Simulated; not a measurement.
# CrBr2, PBE0: a self-consistent calculation at fixed positions

Program: an electronic-structure code (development build), plane waves with its own PAW datasets. The cell is a known structure type with other elements put in, at an estimated volume. It was generated, and needn't be a real material.

## Input

Lengths are in Å, energies in eV and positions fractional. Keys for the starting density, mixing and convergence are left out.

```yaml
crystal:
  lattice:
    - [1.844097, 3.194067, 0.0]
    - [-1.844097, 3.194067, 0.0]
    - [0.0, 0.0, 6.133628]
  atoms:
    - { symbol: Cr, position: [0.0, 0.0, 0.0], spin: 3.0 }
    - { symbol: Br, position: [0.33333, 0.33334, 0.25] }
    - { symbol: Br, position: [0.66667, 0.66666, 0.75] }
kpoints:
  mp_grid: { grid: [6, 6, 3], shift: [0, 0, 0] }
magnetization:
  spin_polarized: true
scf:
  occupations: { method: fermi_dirac, width: 0.0252 }
hamiltonian:
  pseudopotentials: { kind: paw }
  xc: pbe0
basis:
  ecutwfc: 420
```

## Result

- Free energy: -8949.7890 eV per cell, -2983.2630 eV per atom (its zero depends on the PAW datasets)
- Energy extrapolated to zero smearing: -8949.7890 eV per cell
- Valence electrons: 28
- k-points at the start of the run: 17
- Spin: collinear
- Total spin moment of the cell: about 4.0 μB

Electrons near each atom are the smooth valence density's integral over a sphere (radii in Å: Cr 1.40, Br 1.40). The spheres may overlap, only waves up to 11 Å⁻¹ are summed, and the values aren't ionic charges. The spin moments are the program's own, from other spheres that don't overlap.

| Atom | Electrons | Spin moment, μB |
|---|---|---|
| Cr 1 | 12.97 | 3.60 |
| Br 2 | 6.18 | 0.01 |
| Br 3 | 6.18 | 0.01 |

Long-wave Fourier components of the smooth valence density, as its integral over the cell times exp(-iG·r), in electrons:

| h k l | d, Å | Re | Im |
|---|---|---|---|
| 0 0 1 | 6.134 | 12.4 | 0.00 |
| 1 1 0 | 3.194 | 6.51 | 0.00 |
| 0 1 0 | 3.194 | 6.51 | 0.00 |
| 1 0 0 | 3.194 | 6.51 | 0.00 |
| 0 0 2 | 3.067 | 3.54 | 0.00 |
| 0 1 1 | 2.833 | 4.56 | 0.00 |
| 0 1 -1 | 2.833 | 13.4 | 0.00 |
| 1 0 1 | 2.833 | 4.56 | 0.00 |
| 1 0 -1 | 2.833 | 13.5 | 0.00 |
| 1 1 1 | 2.833 | 13.4 | 0.00 |
| 1 1 -1 | 2.833 | 4.56 | 0.00 |
| 1 1 2 | 2.212 | 8.68 | 0.00 |
| 1 1 -2 | 2.212 | 8.63 | 0.00 |
| 0 1 2 | 2.212 | 8.63 | 0.00 |

This state isn't known to be the ground state.
